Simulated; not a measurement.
# GeBaAg2Se4, a composed functional: a self-consistent calculation at fixed positions

Program: an electronic-structure code (development build), plane waves with its own PAW datasets. The cell is strained, with displaced atoms. It was generated, and needn't be a real material.

## Input

Lengths are in Å, energies in eV and positions fractional. Keys for the starting density, mixing and convergence are left out.

```yaml
crystal:
  lattice:
    - [-3.636583, 3.723887, 3.750349]
    - [3.789533, -3.869083, 4.008931]
    - [3.315747, 3.557302, -3.878128]
  atoms:
    - { symbol: Ge, position: [0.496157, 0.500621, 0.996391] }
    - { symbol: Ba, position: [0.004133, 0.008845, 0.006798] }
    - { symbol: Ag, position: [0.71118, 0.206627, 0.501923] }
    - { symbol: Ag, position: [0.288788, 0.786327, 0.497349] }
    - { symbol: Se, position: [0.850642, 0.856204, 0.38414] }
    - { symbol: Se, position: [0.478902, 0.474826, 0.622674] }
    - { symbol: Se, position: [0.145268, 0.533073, 0.003399] }
    - { symbol: Se, position: [0.522693, 0.145857, 0.998411] }
kpoints:
  mp_grid: { grid: [4, 4, 4], shift: [0.5, 0.5, 0.5] }
magnetization:
  spin_polarized: false
scf:
  occupations: { method: cold, width: 0.214 }
  lower_state_search: "off"
hamiltonian:
  pseudopotentials: { kind: paw }
  xc: { exchange: slater, correlation: pbe }
basis:
  ecutwfc: 420
```

## Result

- Free energy: -46090.6895 eV per cell, -5761.3362 eV per atom (its zero depends on the PAW datasets)
- Energy extrapolated to zero smearing: -46090.6894 eV per cell
- Valence electrons: 126
- k-points at the start of the run: 32
- Spin: not polarised

Electrons near each atom are the smooth valence density's integral over a sphere (radii in Å: Ge 1.40, Ba 1.40, Ag 1.40, Se 1.40). The spheres may overlap, only waves up to 11 Å⁻¹ are summed, and the values aren't ionic charges.

| Atom | Electrons |
|---|---|
| Ge 1 | 13.33 |
| Ba 2 | 7.36 |
| Ag 3 | 17.96 |
| Ag 4 | 18.03 |
| Se 5 | 15.06 |
| Se 6 | 15.08 |
| Se 7 | 15.06 |
| Se 8 | 15.01 |

Long-wave Fourier components of the smooth valence density, as the integral over the cell of the density times exp(-iG·r), in electrons:

| h k l | d, Å | Re | Im |
|---|---|---|---|
| 0 1 -1 | 5.389 | -24.7 | 0.24 |
| 0 1 0 | 5.324 | -7.45 | 0.43 |
| 1 -1 0 | 5.303 | -6.88 | 0.69 |
| 1 0 0 | 5.211 | -24.1 | -0.09 |
| 1 0 -1 | 5.137 | -6.98 | -0.60 |
| 0 0 1 | 4.862 | -6.80 | 0.20 |
| 1 1 -1 | 3.876 | -33.0 | -0.84 |
| 1 -1 1 | 3.628 | 8.62 | -0.29 |
| 1 -1 -1 | 3.541 | 6.91 | -1.48 |
| 0 2 -1 | 3.209 | 33.4 | -34.8 |
| 1 -2 1 | 3.130 | 7.38 | -24.9 |
| 1 -2 0 | 3.088 | -5.33 | -22.5 |
| 2 0 -1 | 3.055 | 33.3 | -33.2 |
| 1 1 0 | 3.034 | 32.8 | 33.4 |

This state isn't known to be the ground state.
